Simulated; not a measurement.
# Cu2Si2Gd, a composed functional: a self-consistent calculation at fixed positions

Program: an electronic-structure code (development build), plane waves with its own PAW datasets. The cell matches entry 1537732 of the Crystallography Open Database, at 1.003 times its volume per atom.

## Input

Lengths are in Å, energies in eV and positions fractional. Keys for the starting density, mixing and convergence are left out.

```yaml
crystal:
  lattice:
    - [0.0, 3.926107, 0.0]
    - [3.926107, 0.0, 0.0]
    - [1.963053, 1.963053, -5.001732]
  atoms:
    - { symbol: Cu, position: [0.75, 0.25, 0.5] }
    - { symbol: Cu, position: [0.25, 0.75, 0.5] }
    - { symbol: Si, position: [0.368, 0.368, 0.264] }
    - { symbol: Si, position: [0.632, 0.632, 0.736] }
    - { symbol: Gd, position: [0.0, 0.0, 0.0] }
kpoints:
  mp_grid: { grid: [5, 5, 4], shift: [0.5, 0.5, 0.5] }
magnetization:
  spin_polarized: false
scf:
  occupations: { method: fermi_dirac }
hamiltonian:
  pseudopotentials: { kind: paw }
  xc: { exchange: r2scan, correlation: pbesol }
basis:
  ecutwfc: 500
```

## Result

- Free energy: -23906.5920 eV per cell, -4781.3184 eV per atom (its zero depends on the PAW datasets)
- Energy extrapolated to zero smearing: -23906.5204 eV per cell
- Valence electrons: 64
- k-points at the start of the run: 50 (the crystal's symmetry wasn't imposed)
- Spin: not polarised

Electrons near each atom are the smooth valence density's integral over a sphere (radii in Å: Cu 1.40, Si 1.40, Gd 1.40). The spheres may overlap, only waves up to 11 Å⁻¹ are summed, and the values aren't ionic charges.

| Atom | Electrons |
|---|---|
| Cu 1 | 19.07 |
| Cu 2 | 19.07 |
| Si 3 | 3.71 |
| Si 4 | 3.71 |
| Gd 5 | 15.91 |

Long-wave Fourier components of the smooth valence density, as its integral over the cell times exp(-iG·r), in electrons:

| h k l | d, Å | Re | Im |
|---|---|---|---|
| 0 0 1 | 5.002 | -20.3 | 0.00 |
| 0 1 0 | 3.655 | 9.86 | 0.00 |
| 1 0 0 | 3.655 | 9.87 | 0.00 |
| 0 1 1 | 3.655 | 9.86 | 0.00 |
| 1 0 1 | 3.655 | 9.87 | 0.00 |
| 1 -1 0 | 2.776 | -16.7 | 0.00 |
| 1 1 1 | 2.776 | -16.7 | 0.00 |
| 0 1 -1 | 2.542 | 9.95 | 0.00 |
| 1 0 -1 | 2.542 | 9.95 | 0.00 |
| 0 1 2 | 2.542 | 9.95 | 0.00 |
| 1 0 2 | 2.542 | 9.96 | 0.00 |
| 0 0 2 | 2.501 | 34.1 | 0.00 |
| 1 1 0 | 2.427 | 34.5 | 0.00 |
| 1 -1 1 | 2.427 | 34.5 | 0.00 |

This state isn't known to be the ground state.
